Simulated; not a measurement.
# Cr4In4, r2SCAN: a self-consistent calculation at fixed positions

Program: an electronic-structure code (development build), plane waves with its own PAW datasets. The cell is a known structure type with other elements put in, at an estimated volume. It was generated, and needn't be a real material.

## Input

Lengths are in Å, energies in eV and positions fractional. Keys for the starting density, mixing and convergence are left out.

```yaml
crystal:
  lattice:
    - [2.02426132, 3.50612098, 0.0]
    - [-4.04852264, 7.01224196, 0.0]
    - [0.0, 0.0, 5.36123649]
  atoms:
    - { symbol: Cr, position: [0.0, 0.0, 0.0] }
    - { symbol: Cr, position: [0.0, 0.5, 0.0] }
    - { symbol: Cr, position: [0.0, 0.0, 0.5] }
    - { symbol: Cr, position: [0.0, 0.5, 0.5] }
    - { symbol: In, position: [0.33333, 0.16667, 0.25] }
    - { symbol: In, position: [0.33333, 0.66667, 0.25] }
    - { symbol: In, position: [0.66666, 0.333335, 0.75] }
    - { symbol: In, position: [0.66666, 0.833335, 0.75] }
  symmetry: { detect: false, time_reversal: true }
kpoints:
  mp_grid: { grid: [5, 3, 4], shift: [0.5, 0.0, 0.5] }
magnetization:
  spin_polarized: true
scf:
  occupations: { method: fermi_dirac }
  lower_state_search: "off"
hamiltonian:
  pseudopotentials: { kind: paw }
  xc: r2scan
basis:
  ecutwfc: 500
```

## Result

- Free energy: -35974.1142 eV per cell, -4496.7643 eV per atom (its zero depends on the PAW datasets)
- Energy extrapolated to zero smearing: -35974.0394 eV per cell
- Valence electrons: 108
- k-points at the start of the run: 30
- Spin: collinear
- Total spin moment of the cell: about 0.0 μB

Electrons near each atom are the smooth valence density's integral over a sphere (radii in Å: Cr 1.40, In 1.40). The spheres may overlap, only waves up to 11 Å⁻¹ are summed, and the values aren't ionic charges. The spin moments are the program's own, from other spheres that don't overlap.

| Atom | Electrons | Spin moment, μB |
|---|---|---|
| Cr 1 | 13.34 | 3.49 |
| Cr 2 | 13.34 | -3.49 |
| Cr 3 | 13.34 | -3.49 |
| Cr 4 | 13.34 | 3.49 |
| In 5 | 11.71 | 0.00 |
| In 6 | 11.71 | 0.00 |
| In 7 | 11.71 | 0.00 |
| In 8 | 11.71 | 0.00 |

Long-wave Fourier components of the smooth valence density, as its integral over the cell times exp(-iG·r), in electrons:

| h k l | d, Å | Re | Im |
|---|---|---|---|
| 1 0 0 | 3.506 | 24.1 | 0.00 |
| 0 2 0 | 3.506 | 24.2 | 0.00 |
| 1 2 0 | 3.506 | 24.1 | 0.00 |
| 1 0 1 | 2.934 | -25.6 | 0.00 |
| 1 0 -1 | 2.934 | 25.6 | 0.00 |
| 0 2 1 | 2.934 | -25.6 | 0.00 |
| 0 2 -1 | 2.934 | 25.6 | 0.00 |
| 1 2 1 | 2.934 | 25.6 | 0.00 |
| 1 2 -1 | 2.934 | -25.6 | 0.00 |
| 0 0 2 | 2.681 | 7.03 | 0.00 |
| 0 2 2 | 2.130 | 38.6 | 0.00 |
| 0 2 -2 | 2.130 | 38.6 | 0.00 |
| 1 0 2 | 2.130 | 38.6 | 0.00 |
| 1 0 -2 | 2.130 | 38.6 | 0.00 |

This state isn't known to be the ground state.
